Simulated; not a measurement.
# SeBeO4, PBEsol: a self-consistent calculation at fixed positions

Program: an electronic-structure code (development build), plane waves with its own PAW datasets. The cell is a known structure type with other elements put in, at an estimated volume, with no exact symmetry. It was generated, and needn't be a real material.

## Input

Lengths are in Å, energies in eV and positions fractional. Keys for the starting density, mixing and convergence are left out.

```yaml
crystal:
  lattice:
    - [0.00357803, 4.57247913, -0.00203447]
    - [4.56980808, 0.00357803, -0.00088204]
    - [2.28737055, 2.2895916, -3.50945079]
  atoms:
    - { symbol: Se, position: [0.972101, 0.006439, 0.014232] }
    - { symbol: Be, position: [0.750407, 0.267285, 0.521636] }
    - { symbol: O, position: [0.345681, 0.991236, 0.756919] }
    - { symbol: O, position: [0.006577, 0.112492, 0.289527] }
    - { symbol: O, position: [0.891203, 0.241601, 0.748349] }
    - { symbol: O, position: [0.738186, 0.634035, 0.261016] }
kpoints:
  mp_grid: { grid: [5, 5, 5], shift: [0.0, 0.0, 0.0] }
magnetization:
  spin_polarized: false
scf:
  occupations: { method: fermi_dirac }
  lower_state_search: "off"
hamiltonian:
  pseudopotentials: { kind: paw }
  xc: pbesol
basis:
  ecutwfc: 420
```

## Result

- Free energy: -7753.4078 eV per cell, -1292.2346 eV per atom (its zero depends on the PAW datasets)
- Energy extrapolated to zero smearing: -7753.4078 eV per cell
- Valence electrons: 42
- k-points at the start of the run: 63
- Spin: not polarised

Electrons near each atom are the smooth valence density's integral over a sphere (radii in Å: Se 1.40, Be 1.31, O 0.95). The spheres may overlap, only waves up to 11 Å⁻¹ are summed, and the values aren't ionic charges.

| Atom | Electrons |
|---|---|
| Se 1 | 20.19 |
| Be 2 | 5.20 |
| O 3 | 5.95 |
| O 4 | 5.83 |
| O 5 | 6.33 |
| O 6 | 6.09 |

Long-wave Fourier components of the smooth valence density, as its integral over the cell times exp(-iG·r), in electrons:

| h k l | d, Å | Re | Im |
|---|---|---|---|
| 1 0 1 | 3.832 | 16.2 | -3.79 |
| 0 1 1 | 3.830 | 16.8 | 4.82 |
| 1 0 0 | 3.829 | 17.4 | 6.65 |
| 0 1 0 | 3.829 | 17.6 | -5.50 |
| 0 0 1 | 3.508 | 9.34 | -0.75 |
| 1 1 1 | 3.235 | 10.7 | 2.15 |
| 1 -1 0 | 3.230 | 11.9 | 2.36 |
| 1 1 2 | 2.379 | 10.6 | 11.2 |
| 1 1 0 | 2.377 | 9.87 | -10.1 |
| 1 -1 1 | 2.377 | 7.98 | -9.77 |
| 1 -1 -1 | 2.376 | 7.93 | 12.5 |
| 2 0 1 | 2.286 | 0.33 | 1.95 |
| 0 2 1 | 2.285 | 1.97 | -0.60 |
| 1 0 2 | 2.083 | 4.63 | -1.20 |

This state isn't known to be the ground state.
